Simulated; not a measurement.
# NCOH3, PBE: a self-consistent calculation at fixed positions

Program: an electronic-structure code (development build), plane waves with its own PAW datasets. The system is an isolated atom, molecule or cluster in a periodic box.

## Input

Lengths are in Å, energies in eV and positions fractional. Keys for the starting density, mixing and convergence are left out.

```yaml
crystal:
  lattice:
    - [13.581145, 0.0, 0.0]
    - [0.0, 13.268618, 0.0]
    - [0.0, 0.0, 14.331029]
  atoms:
    - { symbol: "N", position: [0.430312996, 0.496977853, 0.443317999] }
    - { symbol: C, position: [0.477179706, 0.499346501, 0.538488945] }
    - { symbol: O, position: [0.569687004, 0.483717791, 0.54842124] }
    - { symbol: H, position: [0.462870815, 0.440448527, 0.407796478] }
    - { symbol: H, position: [0.454522019, 0.559551473, 0.41137775] }
    - { symbol: H, position: [0.433904739, 0.51129535, 0.592203522] }
kpoints:
  mp_grid: { grid: [1, 1, 1], shift: [0.0, 0.0, 0.0] }
magnetization:
  spin_polarized: false
scf:
  occupations: { method: cold, width: 0.0171 }
  lower_state_search: "off"
hamiltonian:
  pseudopotentials: { kind: paw }
  xc: pbe
basis:
  ecutwfc: 420
```

## Result

- Free energy: -1248.7867 eV per cell, -208.1311 eV per atom (its zero depends on the PAW datasets)
- Energy extrapolated to zero smearing: -1248.7867 eV per cell
- Valence electrons: 18
- k-points at the start of the run: 1
- Spin: not polarised

Electrons near each atom are the smooth valence density's integral over a sphere (radii in Å: N 1.02, C 1.06, O 0.95, H 0.66). The spheres may overlap, only waves up to 11 Å⁻¹ are summed, and the values aren't ionic charges.

| Atom | Electrons |
|---|---|
| N 1 | 5.43 |
| C 2 | 4.90 |
| O 3 | 5.79 |
| H 4 | 0.98 |
| H 5 | 0.98 |
| H 6 | 1.02 |

Long-wave Fourier components of the smooth valence density, as its integral over the cell times exp(-iG·r), in electrons:

| h k l | d, Å | Re | Im |
|---|---|---|---|
| 0 0 1 | 14.331 | -16.5 | 0.53 |
| 1 0 0 | 13.581 | -16.3 | -0.91 |
| 0 1 0 | 13.269 | -17.5 | -0.69 |
| 1 0 1 | 9.858 | 13.5 | 0.22 |
| 1 0 -1 | 9.858 | 16.4 | 1.25 |
| 0 1 1 | 9.736 | 16.2 | 0.09 |
| 0 1 -1 | 9.736 | 15.9 | 1.21 |
| 1 1 0 | 9.491 | 16.1 | 1.48 |
| 1 -1 0 | 9.491 | 15.5 | 0.25 |
| 1 1 1 | 7.913 | -13.4 | -0.64 |
| 1 1 -1 | 7.913 | -16.1 | -1.92 |
| 1 -1 1 | 7.913 | -12.7 | 0.32 |
| 1 -1 -1 | 7.913 | -15.8 | -0.56 |
| 0 0 2 | 7.165 | 12.6 | -1.09 |

This state isn't known to be the ground state.
